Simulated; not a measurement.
# TeSc, PBEsol: a self-consistent calculation at fixed positions

Program: an electronic-structure code (development build), plane waves with its own PAW datasets. The cell is a known structure type with other elements put in, at an estimated volume, with no exact symmetry. It was generated, and needn't be a real material.

## Input

Lengths are in Å, energies in eV and positions fractional. Keys for the starting density, mixing and convergence are left out.

```yaml
crystal:
  lattice:
    - [-0.03438407, 2.78473533, 2.80665059]
    - [2.8358463, 0.02270878, 2.74955774]
    - [2.83662485, 2.72842104, 0.02193023]
  atoms:
    - { symbol: Te, position: [0.467368, 0.509966, 0.534279] }
    - { symbol: Sc, position: [0.979377, 0.110624, 0.972054] }
kpoints:
  mp_grid: { grid: [6, 6, 6], shift: [0.5, 0.0, 0.5] }
magnetization:
  spin_polarized: false
scf:
  occupations: { method: gaussian, width: 0.2868 }
  lower_state_search: "off"
hamiltonian:
  pseudopotentials: { kind: paw }
  xc: pbesol
basis:
  ecutwfc: 420
```

## Result

- Free energy: -9014.4163 eV per cell, -4507.2081 eV per atom (its zero depends on the PAW datasets)
- Energy extrapolated to zero smearing: -9014.3868 eV per cell
- Valence electrons: 27
- k-points at the start of the run: 108
- Spin: not polarised

Electrons near each atom are the smooth valence density's integral over a sphere (radii in Å: Te 1.40, Sc 1.40). The spheres may overlap, only waves up to 11 Å⁻¹ are summed, and the values aren't ionic charges.

| Atom | Electrons |
|---|---|
| Te 1 | 14.49 |
| Sc 2 | 9.90 |

Long-wave Fourier components of the smooth valence density, as its integral over the cell times exp(-iG·r), in electrons:

| h k l | d, Å | Re | Im |
|---|---|---|---|
| 1 0 0 | 3.276 | -3.17 | -1.19 |
| 1 1 1 | 3.224 | -3.76 | -1.86 |
| 0 0 1 | 3.187 | -3.12 | 3.33 |
| 0 1 0 | 3.186 | -4.78 | -3.72 |
| 0 1 1 | 2.853 | 13.9 | -5.51 |
| 1 1 0 | 2.766 | 13.6 | -1.95 |
| 1 0 1 | 2.744 | 14.2 | 1.68 |
| 1 0 -1 | 1.998 | 9.51 | 2.26 |
| 1 -1 0 | 1.990 | 8.51 | 4.56 |
| 2 1 1 | 1.977 | 9.66 | -0.24 |
| 1 2 1 | 1.974 | 7.71 | -4.34 |
| 1 1 2 | 1.966 | 9.52 | -2.52 |
| 0 1 -1 | 1.921 | 8.07 | -2.07 |
| 1 -1 -1 | 1.726 | -1.63 | -0.28 |

This state isn't known to be the ground state.
